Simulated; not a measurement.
# O6HfNa2H6, PBE: a self-consistent calculation at fixed positions

Program: an electronic-structure code (development build), plane waves with its own PAW datasets. The cell is strained, with displaced atoms. It was generated, and needn't be a real material.

## Input

Lengths are in Å, energies in eV and positions fractional. Keys for the starting density, mixing and convergence are left out.

```yaml
crystal:
  lattice:
    - [2.959871, 1.715631, 4.640143]
    - [-3.000214, 1.719733, 4.664207]
    - [-0.016619, -3.399095, 4.638906]
  atoms:
    - { symbol: O, position: [0.601603, 0.858505, 0.275813] }
    - { symbol: O, position: [0.303058, 0.595339, 0.850508] }
    - { symbol: O, position: [0.862299, 0.284906, 0.594678] }
    - { symbol: O, position: [0.414574, 0.144191, 0.711598] }
    - { symbol: O, position: [0.717098, 0.419724, 0.122525] }
    - { symbol: O, position: [0.129217, 0.703973, 0.420079] }
    - { symbol: Hf, position: [0.494727, 0.499933, 0.502492] }
    - { symbol: Na, position: [0.838116, 0.840109, 0.821386] }
    - { symbol: Na, position: [0.154826, 0.186624, 0.163062] }
    - { symbol: H, position: [0.639251, 0.94182, 0.376966] }
    - { symbol: H, position: [0.3857, 0.629966, 0.938349] }
    - { symbol: H, position: [0.937644, 0.362812, 0.639469] }
    - { symbol: H, position: [0.357512, 0.06828, 0.634672] }
    - { symbol: H, position: [0.619102, 0.355621, 0.064567] }
    - { symbol: H, position: [0.058367, 0.629481, 0.362143] }
kpoints:
  mp_grid: { grid: [4, 4, 4], shift: [0.0, 0.0, 0.0] }
magnetization:
  spin_polarized: false
scf:
  occupations: { method: gaussian, width: 0.277 }
  lower_state_search: "off"
hamiltonian:
  pseudopotentials: { kind: paw }
  xc: pbe
basis:
  ecutwfc: 420
```

## Result

- Free energy: -22203.0054 eV per cell, -1480.2004 eV per atom (its zero depends on the PAW datasets)
- Energy extrapolated to zero smearing: -22203.0054 eV per cell
- Valence electrons: 86
- k-points at the start of the run: 36
- Spin: not polarised

Electrons near each atom are the smooth valence density's integral over a sphere (radii in Å: O 0.95, Hf 1.40, Na 1.40, H 0.66). The spheres may overlap, only waves up to 11 Å⁻¹ are summed, and the values aren't ionic charges.

| Atom | Electrons |
|---|---|
| O 1 | 5.81 |
| O 2 | 5.93 |
| O 3 | 5.94 |
| O 4 | 5.92 |
| O 5 | 5.83 |
| O 6 | 5.93 |
| Hf 7 | 24.66 |
| Na 8 | 8.45 |
| Na 9 | 8.39 |
| H 10 | 0.87 |
| H 11 | 1.05 |
| H 12 | 1.17 |
| H 13 | 1.03 |
| H 14 | 0.91 |
| H 15 | 1.11 |

Long-wave Fourier components of the smooth valence density, as its integral over the cell times exp(-iG·r), in electrons:

| h k l | d, Å | Re | Im |
|---|---|---|---|
| 0 1 0 | 4.849 | -20.2 | -0.43 |
| 1 0 0 | 4.822 | -18.4 | 0.41 |
| 0 0 1 | 4.795 | -19.1 | 1.70 |
| 1 1 1 | 4.648 | -34.6 | -0.15 |
| 0 1 1 | 4.149 | 16.2 | -0.28 |
| 1 1 0 | 4.135 | 16.3 | 1.27 |
| 1 0 1 | 4.125 | 16.1 | 0.08 |
| 1 -1 0 | 2.980 | 17.9 | 2.12 |
| 0 1 -1 | 2.962 | 16.9 | -1.10 |
| 1 0 -1 | 2.959 | 16.0 | 1.87 |
| 1 2 1 | 2.900 | 7.35 | 1.75 |
| 2 1 1 | 2.880 | 6.93 | 0.13 |
| 1 1 2 | 2.874 | 7.86 | -0.25 |
| 1 -1 -1 | 2.533 | -5.18 | -0.03 |

This state isn't known to be the ground state.
